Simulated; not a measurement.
# NiS6, r2SCAN: a self-consistent calculation at fixed positions

Program: an electronic-structure code (development build), plane waves with its own PAW datasets. The cell is a crystal's, with a point defect. It was generated, and needn't be a real material.

## Input

Lengths are in Å, energies in eV and positions fractional. Keys for the starting density, mixing and convergence are left out.

```yaml
crystal:
  lattice:
    - [4.826821, 0.02254, -0.067901]
    - [0.015393, 3.325366, 0.009979]
    - [-1.250231, 0.020326, 8.428632]
  atoms:
    - { symbol: Ni, position: [0.741332, 0.737519, 0.834392] }
    - { symbol: S, position: [0.468292, 0.272225, 0.660035] }
    - { symbol: S, position: [0.522299, 0.698344, 0.322728] }
    - { symbol: S, position: [0.788393, 0.258223, 0.060022] }
    - { symbol: S, position: [0.222597, 0.805353, 0.948471] }
    - { symbol: S, position: [0.863473, 0.259373, 0.657639] }
    - { symbol: S, position: [0.122573, 0.713379, 0.30648] }
kpoints:
  mp_grid: { grid: [4, 5, 2], shift: [0.0, 0.0, 0.5] }
magnetization:
  spin_polarized: false
scf:
  occupations: { method: cold, width: 0.0254 }
  lower_state_search: "off"
hamiltonian:
  pseudopotentials: { kind: paw }
  xc: r2scan
basis:
  ecutwfc: 500
```

## Result

- Free energy: -11276.5280 eV per cell, -1610.9326 eV per atom (its zero depends on the PAW datasets)
- Energy extrapolated to zero smearing: -11276.5278 eV per cell
- Valence electrons: 54
- k-points at the start of the run: 20
- Spin: not polarised

Electrons near each atom are the smooth valence density's integral over a sphere (radii in Å: Ni 1.38, S 1.32). The spheres may overlap, only waves up to 11 Å⁻¹ are summed, and the values aren't ionic charges.

| Atom | Electrons |
|---|---|
| Ni 1 | 17.64 |
| S 2 | 5.53 |
| S 3 | 5.38 |
| S 4 | 4.98 |
| S 5 | 4.98 |
| S 6 | 5.55 |
| S 7 | 5.36 |

Long-wave Fourier components of the smooth valence density, as its integral over the cell times exp(-iG·r), in electrons:

| h k l | d, Å | Re | Im |
|---|---|---|---|
| 0 0 1 | 8.410 | 8.82 | 13.7 |
| 1 0 0 | 4.764 | -1.69 | 15.7 |
| 1 0 -1 | 4.465 | 17.3 | 8.28 |
| 0 0 2 | 4.205 | -9.95 | 11.7 |
| 1 0 1 | 3.886 | -11.8 | 5.93 |
| 1 0 -2 | 3.439 | 7.95 | -5.66 |
| 0 1 0 | 3.325 | -2.46 | 13.7 |
| 0 1 1 | 3.099 | -3.51 | 7.93 |
| 0 1 -1 | 3.086 | 5.61 | 7.38 |
| 1 0 2 | 2.928 | -4.79 | -7.01 |
| 0 0 3 | 2.803 | -2.52 | 2.13 |
| 1 1 0 | 2.740 | -5.75 | -2.30 |
| 1 -1 0 | 2.714 | 7.18 | -0.96 |
| 1 1 -1 | 2.675 | -4.72 | 9.42 |

This state isn't known to be the ground state.
